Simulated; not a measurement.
# O8YCu4Ba2, a composed functional +U: a self-consistent calculation at fixed positions

Program: an electronic-structure code (development build), plane waves with its own PAW datasets. The cell is disordered. It was generated, and needn't be a real material.

## Input

Lengths are in Å, energies in eV and positions fractional. Keys for the starting density, mixing and convergence are left out.

```yaml
crystal:
  lattice:
    - [6.6506, 1.06126, 0.505714]
    - [-0.474199, 5.054422, -0.443626]
    - [-0.519707, -1.276506, 6.172843]
  atoms:
    - { symbol: O, position: [0.16675, 0.543445, 0.770582] }
    - { symbol: O, position: [0.431824, 0.966319, 0.464953] }
    - { symbol: O, position: [0.379051, 0.440616, 0.17071] }
    - { symbol: O, position: [0.651737, 0.994017, 0.590252] }
    - { symbol: "Y", position: [0.129289, 0.197382, 0.403186] }
    - { symbol: Cu, position: [0.050454, 0.712618, 0.422598] }
    - { symbol: Cu, position: [0.398429, 0.595363, 0.511267] }
    - { symbol: O, position: [0.364238, 0.742829, 0.850474] }
    - { symbol: O, position: [0.81786, 0.980428, 0.401742] }
    - { symbol: Ba, position: [0.781774, 0.583321, 0.726693] }
    - { symbol: Ba, position: [0.07905, 0.109641, 0.888543] }
    - { symbol: O, position: [0.188604, 0.603667, 0.072799] }
    - { symbol: O, position: [0.698478, 0.360061, 0.028865] }
    - { symbol: Cu, position: [0.443883, 0.278594, 0.75989] }
    - { symbol: Cu, position: [0.576603, 0.166093, 0.278147] }
kpoints:
  mp_grid: { grid: [3, 4, 3], shift: [0.0, 0.0, 0.5] }
magnetization:
  spin_polarized: false
scf:
  occupations: { method: fermi_dirac, width: 0.0341 }
  lower_state_search: "off"
hamiltonian:
  pseudopotentials: { kind: paw }
  xc: { exchange: { slater: 0.12, pbe: 0.88 }, correlation: pbe }
  hubbard:
    projectors: all-electron-ortho-atomic
    sites:
      - { species: Cu, l: d, u_eff: 6.84 }
      - { species: O, l: p, u_eff: 6.92 }
basis:
  ecutwfc: 420
```

## Result

- Free energy: -46600.9612 eV per cell, -3106.7307 eV per atom (its zero depends on the PAW datasets)
- Energy extrapolated to zero smearing: -46600.9533 eV per cell
- Valence electrons: 155
- k-points at the start of the run: 19
- Spin: not polarised

Electrons near each atom are the smooth valence density's integral over a sphere (radii in Å: O 0.95, Y 1.40, Cu 1.40, Ba 1.40). The spheres may overlap, only waves up to 11 Å⁻¹ are summed, and the values aren't ionic charges.

| Atom | Electrons |
|---|---|
| O 1 | 5.64 |
| O 2 | 5.66 |
| O 3 | 5.52 |
| O 4 | 5.57 |
| Y 5 | 8.99 |
| Cu 6 | 18.67 |
| Cu 7 | 18.86 |
| O 8 | 5.48 |
| O 9 | 5.63 |
| Ba 10 | 7.43 |
| Ba 11 | 7.48 |
| O 12 | 5.50 |
| O 13 | 5.54 |
| Cu 14 | 18.58 |
| Cu 15 | 18.53 |

Eigenvalues of the Hubbard occupation matrices (for one spin):

- O 1 2p: 0.65 0.86 0.93
- O 2 2p: 0.62 0.90 0.90
- O 3 2p: 0.55 0.88 0.94
- O 4 2p: 0.47 0.85 0.96
- Cu 6 3d: 0.97 0.98 0.98 0.99 1.00
- Cu 7 3d: 0.95 0.98 0.99 0.99 1.00
- O 8 2p: 0.46 0.93 0.96
- O 9 2p: 0.63 0.88 0.93
- O 12 2p: 0.50 0.88 0.95
- O 13 2p: 0.84 0.88 0.92
- Cu 14 3d: 0.96 0.98 0.99 0.99 1.00
- Cu 15 3d: 0.95 0.97 0.99 0.99 1.00

Long-wave Fourier components of the smooth valence density, as its integral over the cell times exp(-iG·r), in electrons:

| h k l | d, Å | Re | Im |
|---|---|---|---|
| 1 0 0 | 6.740 | -26.3 | -22.2 |
| 0 0 1 | 6.075 | -35.1 | 0.26 |
| 0 1 0 | 4.890 | -13.1 | -7.61 |
| 1 0 -1 | 4.569 | -5.58 | 12.1 |
| 1 0 1 | 4.458 | 10.5 | -1.86 |
| 0 1 -1 | 4.457 | -5.01 | -6.95 |
| 1 1 0 | 4.053 | 14.9 | 49.2 |
| 1 -1 0 | 3.870 | -10.8 | -7.63 |
| 1 1 -1 | 3.829 | -12.5 | -10.9 |
| 1 -1 1 | 3.615 | 0.47 | 8.76 |
| 0 1 1 | 3.381 | -6.51 | -30.8 |
| 2 0 0 | 3.370 | 23.6 | -3.10 |
| 1 1 1 | 3.046 | 12.2 | -18.6 |
| 0 0 2 | 3.037 | -0.08 | 22.8 |

This state isn't known to be the ground state.
